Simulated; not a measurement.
# As2Sb2C8, a composed functional: a self-consistent calculation at fixed positions

Program: an electronic-structure code (development build), plane waves with its own PAW datasets. The cell is a known structure type with other elements put in, at an estimated volume, with no exact symmetry. It was generated, and needn't be a real material.

## Input

Lengths are in Å, energies in eV and positions fractional. Keys for the starting density, mixing and convergence are left out.

```yaml
crystal:
  lattice:
    - [4.77533474, 0.01770093, 0.05618102]
    - [0.02556934, 6.86539118, -0.00926488]
    - [-0.26525669, -0.00829941, 5.32962618]
  atoms:
    - { symbol: As, position: [0.710356, 0.250767, 0.110179] }
    - { symbol: As, position: [0.280622, 0.750157, 0.890797] }
    - { symbol: Sb, position: [0.203267, 0.255513, 0.669927] }
    - { symbol: Sb, position: [0.793443, 0.750624, 0.330285] }
    - { symbol: C, position: [0.835173, 0.245672, 0.814562] }
    - { symbol: C, position: [0.168642, 0.752592, 0.180108] }
    - { symbol: C, position: [0.361876, 0.251951, 0.036047] }
    - { symbol: C, position: [0.636604, 0.752661, 0.965843] }
    - { symbol: C, position: [0.810426, 0.06653, 0.28112] }
    - { symbol: C, position: [0.191992, 0.5623, 0.709766] }
    - { symbol: C, position: [0.194339, 0.931634, 0.715431] }
    - { symbol: C, position: [0.802485, 0.437981, 0.289019] }
kpoints:
  mp_grid: { grid: [4, 3, 4], shift: [0.0, 0.0, 0.5] }
magnetization:
  spin_polarized: false
scf:
  occupations: { method: fermi_dirac, width: 0.0268 }
  lower_state_search: "off"
hamiltonian:
  pseudopotentials: { kind: paw }
  xc: { exchange: { pbe: 0.18, rpbe: 0.82 }, correlation: pbesol }
basis:
  ecutwfc: 420
```

## Result

- Free energy: -24717.3986 eV per cell, -2059.7832 eV per atom (its zero depends on the PAW datasets)
- Energy extrapolated to zero smearing: -24717.3873 eV per cell
- Valence electrons: 92
- k-points at the start of the run: 24
- Spin: not polarised

Electrons near each atom are the smooth valence density's integral over a sphere (radii in Å: As 1.40, Sb 1.40, C 1.06). The spheres may overlap, only waves up to 11 Å⁻¹ are summed, and the values aren't ionic charges.

| Atom | Electrons |
|---|---|
| As 1 | 16.69 |
| As 2 | 16.77 |
| Sb 3 | 13.52 |
| Sb 4 | 13.48 |
| C 5 | 3.93 |
| C 6 | 3.99 |
| C 7 | 3.86 |
| C 8 | 3.80 |
| C 9 | 3.92 |
| C 10 | 3.89 |
| C 11 | 3.94 |
| C 12 | 3.88 |

Long-wave Fourier components of the smooth valence density, as its integral over the cell times exp(-iG·r), in electrons:

| h k l | d, Å | Re | Im |
|---|---|---|---|
| 0 1 0 | 6.865 | -0.37 | 0.05 |
| 0 0 1 | 5.332 | 14.3 | -0.07 |
| 1 0 0 | 4.772 | 4.75 | -0.16 |
| 0 1 -1 | 4.217 | -3.27 | 0.38 |
| 0 1 1 | 4.206 | 4.14 | -0.21 |
| 1 1 0 | 3.932 | 7.10 | 0.74 |
| 1 -1 0 | 3.905 | -7.02 | 0.00 |
| 1 0 -1 | 3.625 | -45.0 | -0.89 |
| 1 0 1 | 3.491 | 25.1 | 0.43 |
| 0 2 0 | 3.433 | -44.2 | 1.00 |
| 1 1 -1 | 3.216 | 12.9 | 0.52 |
| 1 -1 -1 | 3.196 | -11.8 | -0.23 |
| 1 1 1 | 3.116 | 29.6 | 0.28 |
| 1 -1 1 | 3.107 | -30.1 | -0.96 |

This state isn't known to be the ground state.
